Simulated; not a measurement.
# Fe2Sb4, PBE: a self-consistent calculation at fixed positions

Program: an electronic-structure code (development build), plane waves with its own PAW datasets. The cell is a crystal's, with a point defect. It was generated, and needn't be a real material.

## Input

Lengths are in Å, energies in eV and positions fractional. Keys for the starting density, mixing and convergence are left out.

```yaml
crystal:
  lattice:
    - [5.760842, -0.064172, 0.153649]
    - [-0.074105, 6.677724, 0.000495]
    - [0.084224, 0.000235, 3.108696]
  atoms:
    - { symbol: Fe, position: [0.022392, 0.001747, 0.978998] }
    - { symbol: Sb, position: [0.515288, 0.494877, 0.494571] }
    - { symbol: Sb, position: [0.196527, 0.348318, 0.043928] }
    - { symbol: Sb, position: [0.838266, 0.639912, 0.021117] }
    - { symbol: Sb, position: [0.672255, 0.153525, 0.532149] }
    - { symbol: Fe, position: [0.329059, 0.848122, 0.526513] }
kpoints:
  mp_grid: { grid: [3, 3, 6], shift: [0.0, 0.0, 0.0] }
magnetization:
  spin_polarized: false
scf:
  occupations: { method: fermi_dirac }
  lower_state_search: "off"
hamiltonian:
  pseudopotentials: { kind: paw }
  xc: pbe
basis:
  ecutwfc: 420
```

## Result

- Free energy: -34890.4990 eV per cell, -5815.0832 eV per atom (its zero depends on the PAW datasets)
- Energy extrapolated to zero smearing: -34890.3468 eV per cell
- Valence electrons: 92
- k-points at the start of the run: 28
- Spin: not polarised

Electrons near each atom are the smooth valence density's integral over a sphere (radii in Å: Fe 1.40, Sb 1.40). The spheres may overlap, only waves up to 11 Å⁻¹ are summed, and the values aren't ionic charges.

| Atom | Electrons |
|---|---|
| Fe 1 | 15.64 |
| Sb 2 | 13.84 |
| Sb 3 | 13.44 |
| Sb 4 | 13.37 |
| Sb 5 | 13.28 |
| Fe 6 | 15.34 |

Long-wave Fourier components of the smooth valence density, as its integral over the cell times exp(-iG·r), in electrons:

| h k l | d, Å | Re | Im |
|---|---|---|---|
| 0 1 0 | 6.676 | 1.78 | 0.11 |
| 1 0 0 | 5.753 | -0.23 | -3.59 |
| 1 -1 0 | 4.407 | 10.2 | -4.97 |
| 1 1 0 | 4.311 | 13.6 | -3.23 |
| 0 2 0 | 3.338 | 9.44 | 2.37 |
| 0 0 1 | 3.105 | -0.10 | 1.32 |
| 1 -2 0 | 2.916 | -27.4 | 4.98 |
| 2 0 0 | 2.877 | -2.25 | -0.12 |
| 1 2 0 | 2.860 | 34.7 | -2.65 |
| 0 1 1 | 2.817 | -2.74 | 3.71 |
| 0 1 -1 | 2.815 | -0.52 | -7.91 |
| 1 0 1 | 2.796 | 34.2 | -1.90 |
| 1 0 -1 | 2.673 | 34.7 | 0.72 |
| 2 -1 0 | 2.664 | 24.7 | -2.65 |

This state isn't known to be the ground state.
